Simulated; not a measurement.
# AuTb2Si4Cr6, PBE: a self-consistent calculation at fixed positions

Program: an electronic-structure code (development build), plane waves with its own PAW datasets. The cell is a known structure type with other elements put in, then strained and with its atoms displaced. It was generated, and needn't be a real material.

## Input

Lengths are in Å, energies in eV and positions fractional. Keys for the starting density, mixing and convergence are left out.

```yaml
crystal:
  lattice:
    - [2.070727, 3.585602, -0.002124]
    - [-2.079187, 3.590487, -0.001383]
    - [-0.000159, -2.40017, 16.732677]
  atoms:
    - { symbol: Au, position: [0.018213, 0.030217, 0.002416] }
    - { symbol: Tb, position: [0.392178, 0.45901, 0.300775] }
    - { symbol: Tb, position: [0.558656, 0.574706, 0.692332] }
    - { symbol: Si, position: [0.131708, 0.134561, 0.402934] }
    - { symbol: Si, position: [0.861625, 0.912638, 0.599775] }
    - { symbol: Cr, position: [0.696321, 0.681653, 0.051213] }
    - { symbol: Cr, position: [0.351034, 0.342248, 0.951237] }
    - { symbol: Cr, position: [0.813789, 0.780635, 0.439655] }
    - { symbol: Cr, position: [0.236633, 0.145875, 0.555663] }
    - { symbol: Si, position: [0.720413, 0.746163, 0.205934] }
    - { symbol: Si, position: [0.27446, 0.247685, 0.798383] }
    - { symbol: Cr, position: [0.03377, 0.084006, 0.152248] }
    - { symbol: Cr, position: [0.945869, 0.941138, 0.835153] }
kpoints:
  mp_grid: { grid: [5, 5, 1], shift: [0.5, 0.0, 0.5] }
magnetization:
  spin_polarized: false
scf:
  occupations: { method: fermi_dirac }
  lower_state_search: "off"
hamiltonian:
  pseudopotentials: { kind: paw }
  xc: pbe
basis:
  ecutwfc: 420
```

## Result

- Free energy: -55830.3580 eV per cell, -4294.6429 eV per atom (its zero depends on the PAW datasets)
- Energy extrapolated to zero smearing: -55829.2732 eV per cell
- Valence electrons: 157
- k-points at the start of the run: 13
- Spin: not polarised

Electrons near each atom are the smooth valence density's integral over a sphere (radii in Å: Au 1.40, Tb 1.40, Si 1.40, Cr 1.40). The spheres may overlap, only waves up to 11 Å⁻¹ are summed, and the values aren't ionic charges.

| Atom | Electrons |
|---|---|
| Au 1 | 18.28 |
| Tb 2 | 16.91 |
| Tb 3 | 16.92 |
| Si 4 | 3.53 |
| Si 5 | 3.54 |
| Cr 6 | 13.37 |
| Cr 7 | 13.29 |
| Cr 8 | 13.21 |
| Cr 9 | 13.25 |
| Si 10 | 3.45 |
| Si 11 | 3.50 |
| Cr 12 | 13.22 |
| Cr 13 | 13.18 |

Long-wave Fourier components of the smooth valence density, as its integral over the cell times exp(-iG·r), in electrons:

| h k l | d, Å | Re | Im |
|---|---|---|---|
| 0 0 1 | 16.732 | 17.6 | -0.52 |
| 0 0 2 | 8.366 | 17.2 | -2.21 |
| 0 0 3 | 5.577 | 20.0 | -2.53 |
| 0 0 4 | 4.183 | 13.5 | -2.78 |
| 0 1 0 | 3.587 | 8.17 | 0.92 |
| 1 0 0 | 3.579 | 7.63 | -3.05 |
| 1 1 -1 | 3.579 | 14.9 | -4.05 |
| 0 1 -1 | 3.560 | 14.0 | -8.73 |
| 1 0 -1 | 3.553 | 18.6 | 5.76 |
| 1 1 0 | 3.551 | 14.2 | -2.23 |
| 0 1 1 | 3.457 | 9.58 | -2.12 |
| 1 1 -2 | 3.451 | 15.9 | -3.93 |
| 1 0 1 | 3.450 | 13.1 | -1.74 |
| 0 1 -2 | 3.386 | 23.0 | 0.82 |

This state isn't known to be the ground state.
